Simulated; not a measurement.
# Pb3TiF4Br4, PBE +U: a self-consistent calculation at fixed positions

Program: an electronic-structure code (development build), plane waves with its own PAW datasets. The cell is a crystal's, with a point defect. It was generated, and needn't be a real material.

## Input

Lengths are in Å, energies in eV and positions fractional. Keys for the starting density, mixing and convergence are left out.

```yaml
crystal:
  lattice:
    - [8.01831, 0.059972, 0.027105]
    - [0.029986, 4.084795, -0.012665]
    - [0.024608, -0.022996, 7.410851]
  atoms:
    - { symbol: Pb, position: [0.991995, 0.446407, 0.19471] }
    - { symbol: Pb, position: [0.470144, 0.456473, 0.150458] }
    - { symbol: Ti, position: [0.259435, 0.980054, 0.793731] }
    - { symbol: Pb, position: [0.759571, 0.984137, 0.795667] }
    - { symbol: F, position: [0.011305, 0.003111, 0.00802] }
    - { symbol: F, position: [0.501239, 0.011627, 0.005143] }
    - { symbol: F, position: [0.229339, 0.516472, 0.982107] }
    - { symbol: F, position: [0.749962, 0.462213, 0.965955] }
    - { symbol: Br, position: [0.028195, 0.54618, 0.654457] }
    - { symbol: Br, position: [0.492206, 0.479091, 0.665775] }
    - { symbol: Br, position: [0.228572, 0.947728, 0.344569] }
    - { symbol: Br, position: [0.743299, 0.983377, 0.404934] }
kpoints:
  mp_grid: { grid: [3, 5, 3], shift: [0.0, 0.0, 0.0] }
magnetization:
  spin_polarized: true
scf:
  occupations: { method: fermi_dirac }
hamiltonian:
  pseudopotentials: { kind: paw }
  xc: pbe
  hubbard:
    projectors: all-electron-ortho-atomic
    sites: [{ species: Ti, l: d, u_eff: 4.23 }]
total_charge: -1
basis:
  ecutwfc: 420
```

## Result

- Free energy: -52580.5660 eV per cell, -4381.7138 eV per atom (its zero depends on the PAW datasets)
- Energy extrapolated to zero smearing: -52580.5123 eV per cell
- Valence electrons: 111
- k-points at the start of the run: 23
- Spin: collinear
- Total spin moment of the cell: about 2.6 μB

Electrons near each atom are the smooth valence density's integral over a sphere (radii in Å: Pb 1.40, Ti 1.40, F 0.96, Br 1.40). The spheres may overlap, only waves up to 11 Å⁻¹ are summed, and the values aren't ionic charges. The spin moments are the program's own, from other spheres that don't overlap.

| Atom | Electrons | Spin moment, μB |
|---|---|---|
| Pb 1 | 11.88 | 0.00 |
| Pb 2 | 11.96 | 0.00 |
| Ti 3 | 10.64 | 1.85 |
| Pb 4 | 11.91 | 0.01 |
| F 5 | 6.71 | 0.00 |
| F 6 | 6.75 | 0.01 |
| F 7 | 6.72 | 0.01 |
| F 8 | 6.71 | 0.00 |
| Br 9 | 6.18 | -0.01 |
| Br 10 | 6.18 | -0.01 |
| Br 11 | 6.16 | 0.01 |
| Br 12 | 6.14 | 0.00 |

Eigenvalues of the Hubbard occupation matrices (spin up; spin down):

- Ti 3 3d: 0.05 0.06 0.58 0.97 0.98; 0.02 0.03 0.03 0.04 0.05

Long-wave Fourier components of the smooth valence density, as its integral over the cell times exp(-iG·r), in electrons:

| h k l | d, Å | Re | Im |
|---|---|---|---|
| 1 0 0 | 8.018 | 1.68 | -1.88 |
| 0 0 1 | 7.411 | 29.5 | 4.13 |
| 1 0 1 | 5.460 | -5.46 | -4.13 |
| 1 0 -1 | 5.424 | 1.01 | 0.41 |
| 0 1 0 | 4.084 | 0.24 | -2.41 |
| 2 0 0 | 4.009 | 0.08 | 1.45 |
| 0 0 2 | 3.705 | -4.70 | -1.80 |
| 1 1 0 | 3.661 | 2.77 | 3.97 |
| 1 -1 0 | 3.618 | -3.06 | 0.78 |
| 0 1 -1 | 3.587 | 1.62 | -21.5 |
| 0 1 1 | 3.568 | -9.27 | 12.6 |
| 2 0 1 | 3.536 | 5.80 | -20.2 |
| 2 0 -1 | 3.516 | 3.11 | 23.4 |
| 1 0 2 | 3.372 | -6.28 | 4.81 |

This state isn't known to be the ground state.
